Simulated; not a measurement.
# Hf4Ge4Mg2, a composed functional: a self-consistent calculation at fixed positions

Program: an electronic-structure code (development build), plane waves with its own PAW datasets. The cell is a known structure type with other elements put in, then strained and with its atoms displaced. It was generated, and needn't be a real material.

## Input

Lengths are in Å, energies in eV and positions fractional. Keys for the starting density, mixing and convergence are left out.

```yaml
crystal:
  lattice:
    - [6.87296, 0.040384, 0.006743]
    - [0.040384, 6.979914, -0.059884]
    - [0.003971, -0.03527, 4.211152]
  atoms:
    - { symbol: Hf, position: [0.176926, 0.677019, 0.501565] }
    - { symbol: Hf, position: [0.326446, 0.180519, 0.509806] }
    - { symbol: Hf, position: [0.830976, 0.307713, 0.493486] }
    - { symbol: Hf, position: [0.675369, 0.824889, 0.493859] }
    - { symbol: Ge, position: [0.383975, 0.877396, 0.013129] }
    - { symbol: Ge, position: [0.118736, 0.378366, 0.998757] }
    - { symbol: Ge, position: [0.621922, 0.1136, 0.984301] }
    - { symbol: Ge, position: [0.884085, 0.620655, 0.011901] }
    - { symbol: Mg, position: [0.004498, 0.993785, 0.010771] }
    - { symbol: Mg, position: [0.500858, 0.501226, 0.004814] }
kpoints:
  mp_grid: { grid: [2, 2, 3], shift: [0, 0, 0] }
magnetization:
  spin_polarized: false
scf:
  occupations: { method: fermi_dirac }
hamiltonian:
  pseudopotentials: { kind: paw }
  xc:
    exchange: pbe
    correlation: pbe
    exx: { coeff: 0.262, omega: 0.155 }
basis:
  ecutwfc: 420
```

## Result

The hybrid ran on the mesh above. Its free energy and density were then corrected to a 3×3×4 mesh, by adding the change that a PBE run showed between the two meshes.

- Free energy: -83921.9521 eV per cell, -8392.1952 eV per atom (its zero depends on the PAW datasets)
- Valence electrons: 180
- k-points at the start of the run: 8
- Spin: not polarised

Electrons near each atom are the smooth valence density's integral over a sphere (radii in Å: Hf 1.40, Ge 1.40, Mg 1.40). The spheres may overlap, only waves up to 11 Å⁻¹ are summed, and the values aren't ionic charges.

| Atom | Electrons |
|---|---|
| Hf 1 | 23.74 |
| Hf 2 | 23.74 |
| Hf 3 | 23.74 |
| Hf 4 | 23.75 |
| Ge 5 | 13.23 |
| Ge 6 | 13.22 |
| Ge 7 | 13.23 |
| Ge 8 | 13.21 |
| Mg 9 | 9.05 |
| Mg 10 | 9.02 |

Long-wave Fourier components of the smooth valence density, as its integral over the cell times exp(-iG·r), in electrons:

| h k l | d, Å | Re | Im |
|---|---|---|---|
| 0 1 0 | 6.979 | 2.21 | -0.36 |
| 1 0 0 | 6.873 | 0.57 | -0.46 |
| 1 1 0 | 4.926 | -25.1 | 1.74 |
| 1 -1 0 | 4.868 | -25.7 | 4.07 |
| 0 0 1 | 4.211 | -21.2 | -1.56 |
| 0 1 -1 | 3.633 | -4.11 | 0.99 |
| 1 0 1 | 3.594 | 1.70 | -1.16 |
| 1 0 -1 | 3.587 | -1.99 | 1.72 |
| 0 1 1 | 3.579 | 1.46 | 2.49 |
| 0 2 0 | 3.489 | -31.0 | -1.10 |
| 2 0 0 | 3.436 | -24.5 | 0.71 |
| 1 1 -1 | 3.217 | 8.85 | -0.44 |
| 1 -1 1 | 3.206 | 8.00 | -2.40 |
| 1 1 1 | 3.184 | 3.73 | -2.15 |

This state isn't known to be the ground state.
